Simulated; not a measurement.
# Ag2Bi2Se4, a composed functional: a self-consistent calculation at fixed positions

Program: an electronic-structure code (development build), plane waves with its own PAW datasets. The cell is strained, with displaced atoms. It was generated, and needn't be a real material. It carries a charge of +1 e.

## Input

Lengths are in Å, energies in eV and positions fractional. Keys for the starting density, mixing and convergence are left out.

```yaml
crystal:
  lattice:
    - [2.477874, -5.87253, -3.625943]
    - [0.003526, 2.189386, -3.577733]
    - [7.06941, 0.010865, -0.0003]
  atoms:
    - { symbol: Ag, position: [0.942879, 0.950955, 0.012341] }
    - { symbol: Ag, position: [0.522687, 0.480515, 0.963753] }
    - { symbol: Bi, position: [0.987478, 0.499718, 0.546421] }
    - { symbol: Bi, position: [0.486235, 0.963332, 0.486384] }
    - { symbol: Se, position: [0.217776, 0.466568, 0.783657] }
    - { symbol: Se, position: [0.771376, 0.946423, 0.748645] }
    - { symbol: Se, position: [0.246115, 0.96343, 0.247806] }
    - { symbol: Se, position: [0.767197, 0.450699, 0.232491] }
kpoints:
  mp_grid: { grid: [2, 3, 2], shift: [0, 0, 0] }
magnetization:
  spin_polarized: false
scf:
  occupations: { method: fermi_dirac, width: 0.1272 }
hamiltonian:
  pseudopotentials: { kind: paw }
  xc:
    exchange: pbe
    correlation: pbe
    exx: { coeff: 0.28, omega: 0.213 }
total_charge: 1
basis:
  ecutwfc: 420
```

## Result

The hybrid ran on the mesh above. Its free energy and density were then corrected to a 3×4×3 mesh, by adding the change that a PBE run showed between the two meshes.

- Free energy: -61883.5606 eV per cell, -7735.4451 eV per atom (its zero depends on the PAW datasets)
- Valence electrons: 131
- k-points at the start of the run: 8
- Spin: not polarised

Electrons near each atom are the smooth valence density's integral over a sphere (radii in Å: Ag 1.40, Bi 1.40, Se 1.40). The spheres may overlap, only waves up to 11 Å⁻¹ are summed, and the values aren't ionic charges.

| Atom | Electrons |
|---|---|
| Ag 1 | 17.97 |
| Ag 2 | 17.80 |
| Bi 3 | 12.63 |
| Bi 4 | 12.48 |
| Se 5 | 14.85 |
| Se 6 | 15.08 |
| Se 7 | 14.81 |
| Se 8 | 14.89 |

Long-wave Fourier components of the smooth valence density, as the integral over the cell of the density times exp(-iG·r), in electrons:

| h k l | d, Å | Re | Im |
|---|---|---|---|
| 1 0 0 | 6.905 | 5.97 | 8.53 |
| 0 0 1 | 6.657 | 14.0 | 4.83 |
| 1 0 1 | 5.883 | -0.40 | 9.07 |
| 0 1 0 | 4.194 | -1.04 | 5.69 |
| 1 0 -1 | 4.145 | 1.51 | 4.11 |
| 2 0 1 | 3.600 | 7.15 | 7.09 |
| 1 1 0 | 3.591 | 5.49 | 4.19 |
| 1 -1 0 | 3.579 | 7.69 | -2.32 |
| 0 1 1 | 3.549 | -5.54 | -8.31 |
| 0 1 -1 | 3.548 | -2.43 | 7.59 |
| 1 0 2 | 3.493 | 1.50 | -8.17 |
| 2 0 0 | 3.452 | -4.31 | 8.57 |
| 1 1 1 | 3.421 | -3.82 | 0.57 |
| 1 -1 1 | 3.410 | 0.27 | 10.3 |

This state isn't known to be the ground state.
